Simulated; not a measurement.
# Sb4As2S4, a composed functional: a self-consistent calculation at fixed positions

Program: an electronic-structure code (development build), plane waves with its own PAW datasets. The cell is strained, with displaced atoms. It was generated, and needn't be a real material.

## Input

Lengths are in Å, energies in eV and positions fractional. Keys for the starting density, mixing and convergence are left out.

```yaml
crystal:
  lattice:
    - [0.039114, 3.958075, -0.056286]
    - [5.320792, -1.925934, 0.117106]
    - [-0.214272, 2.139179, -11.332922]
  atoms:
    - { symbol: Sb, position: [0.925326, 0.733754, 0.861945] }
    - { symbol: Sb, position: [0.054883, 0.239461, 0.188097] }
    - { symbol: Sb, position: [0.765164, 0.267258, 0.603438] }
    - { symbol: Sb, position: [0.218897, 0.784616, 0.380397] }
    - { symbol: As, position: [0.426479, 0.7484, 0.982525] }
    - { symbol: As, position: [0.575808, 0.227847, 0.038159] }
    - { symbol: S, position: [0.237193, 0.205569, 0.765683] }
    - { symbol: S, position: [0.767983, 0.871713, 0.228207] }
    - { symbol: S, position: [0.591073, 0.797165, 0.576088] }
    - { symbol: S, position: [0.33494, 0.199891, 0.417723] }
kpoints:
  mp_grid: { grid: [4, 2, 1], shift: [0, 0, 0] }
magnetization:
  spin_polarized: false
scf:
  occupations: { method: fermi_dirac }
hamiltonian:
  pseudopotentials: { kind: paw }
  xc:
    exchange: hjs_pbesol
    correlation: pbesol
    exx: { coeff: 0.251, omega: 0.272 }
basis:
  ecutwfc: 420
```

## Result

The hybrid ran on the mesh above. Its free energy and density were then corrected to a 5×4×2 mesh, by adding the change that a PBEsol run showed between the two meshes.

- Free energy: -38943.8930 eV per cell, -3894.3893 eV per atom (its zero depends on the PAW datasets)
- Valence electrons: 114
- k-points at the start of the run: 6
- Spin: not polarised

Electrons near each atom are the smooth valence density's integral over a sphere (radii in Å: Sb 1.40, As 1.40, S 1.32). The spheres may overlap, only waves up to 11 Å⁻¹ are summed, and the values aren't ionic charges.

| Atom | Electrons |
|---|---|
| Sb 1 | 13.25 |
| Sb 2 | 13.51 |
| Sb 3 | 12.87 |
| Sb 4 | 13.08 |
| As 5 | 14.34 |
| As 6 | 14.04 |
| S 7 | 5.21 |
| S 8 | 5.72 |
| S 9 | 5.20 |
| S 10 | 5.43 |

Long-wave Fourier components of the smooth valence density, as its integral over the cell times exp(-iG·r), in electrons:

| h k l | d, Å | Re | Im |
|---|---|---|---|
| 0 0 1 | 11.296 | 12.7 | -5.41 |
| 0 0 2 | 5.648 | 13.6 | 0.60 |
| 0 1 0 | 5.337 | 9.71 | -1.19 |
| 0 1 -1 | 4.897 | 4.47 | 10.8 |
| 0 1 1 | 4.756 | -7.62 | -2.10 |
| 0 1 -2 | 3.954 | 37.4 | 5.47 |
| 0 1 2 | 3.808 | -39.2 | 6.51 |
| 0 0 3 | 3.765 | 8.19 | 6.89 |
| 1 0 1 | 3.693 | -21.7 | -0.07 |
| 1 0 0 | 3.676 | -2.29 | 0.28 |
| 1 -1 1 | 3.660 | 15.3 | 1.40 |
| 1 -1 0 | 3.614 | -13.9 | -1.26 |
| 1 0 2 | 3.365 | -7.98 | 8.95 |
| 1 -1 2 | 3.363 | -2.60 | -0.12 |

This state isn't known to be the ground state.
